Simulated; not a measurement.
# La6In2, r2SCAN: a self-consistent calculation at fixed positions

Program: an electronic-structure code (development build), plane waves with its own PAW datasets. The cell is a slab in vacuum. It was generated, and needn't be a real material.

## Input

Lengths are in Å, energies in eV and positions fractional. Keys for the starting density, mixing and convergence are left out.

```yaml
crystal:
  lattice:
    - [4.984358, 0.0, 0.0]
    - [0.000765, -5.1733, 0.0]
    - [0.0, 0.0, 19.370468]
  atoms:
    - { symbol: La, position: [0.495287, 0.530852, 0.069702] }
    - { symbol: La, position: [0.458558, 0.520422, 0.341998] }
    - { symbol: La, position: [0.500758, 0.018084, 0.196118] }
    - { symbol: La, position: [0.422863, 0.039107, 0.481518] }
    - { symbol: La, position: [0.025926, 0.50112, 0.209975] }
    - { symbol: La, position: [0.947634, 0.568331, 0.471111] }
    - { symbol: In, position: [0.98072, 0.998056, 0.066752] }
    - { symbol: In, position: [0.9682, 0.013706, 0.341722] }
kpoints:
  mp_grid: { grid: [4, 4, 1], shift: [0.5, 0.5, 0.0] }
magnetization:
  spin_polarized: false
scf:
  occupations: { method: fermi_dirac }
  lower_state_search: "off"
hamiltonian:
  pseudopotentials: { kind: paw }
  xc: r2scan
basis:
  ecutwfc: 500
```

## Result

- Free energy: -48811.7996 eV per cell, -6101.4749 eV per atom (its zero depends on the PAW datasets)
- Energy extrapolated to zero smearing: -48811.6131 eV per cell
- Valence electrons: 92
- k-points at the start of the run: 8
- Spin: not polarised

Electrons near each atom are the smooth valence density's integral over a sphere (radii in Å: La 1.40, In 1.40). The spheres may overlap, only waves up to 11 Å⁻¹ are summed, and the values aren't ionic charges.

| Atom | Electrons |
|---|---|
| La 1 | 8.15 |
| La 2 | 8.24 |
| La 3 | 8.25 |
| La 4 | 8.21 |
| La 5 | 8.27 |
| La 6 | 8.25 |
| In 7 | 11.41 |
| In 8 | 11.46 |

Long-wave Fourier components of the smooth valence density, as its integral over the cell times exp(-iG·r), in electrons:

| h k l | d, Å | Re | Im |
|---|---|---|---|
| 0 0 1 | 19.370 | -6.36 | -53.1 |
| 0 0 2 | 9.685 | 7.94 | -1.51 |
| 0 0 3 | 6.457 | -3.17 | -19.2 |
| 0 1 0 | 5.173 | 7.03 | 2.12 |
| 0 1 1 | 4.998 | 1.96 | -3.47 |
| 0 1 -1 | 4.998 | 1.39 | 3.18 |
| 1 0 0 | 4.984 | 6.89 | -0.91 |
| 0 0 4 | 4.843 | 2.70 | -9.09 |
| 1 0 1 | 4.827 | -0.13 | -2.86 |
| 1 0 -1 | 4.827 | 0.81 | 6.07 |
| 0 1 2 | 4.563 | 2.65 | 1.64 |
| 0 1 -2 | 4.563 | 2.63 | 3.41 |
| 1 0 2 | 4.432 | 0.71 | 3.22 |
| 1 0 -2 | 4.432 | 0.75 | -2.21 |

This state isn't known to be the ground state.
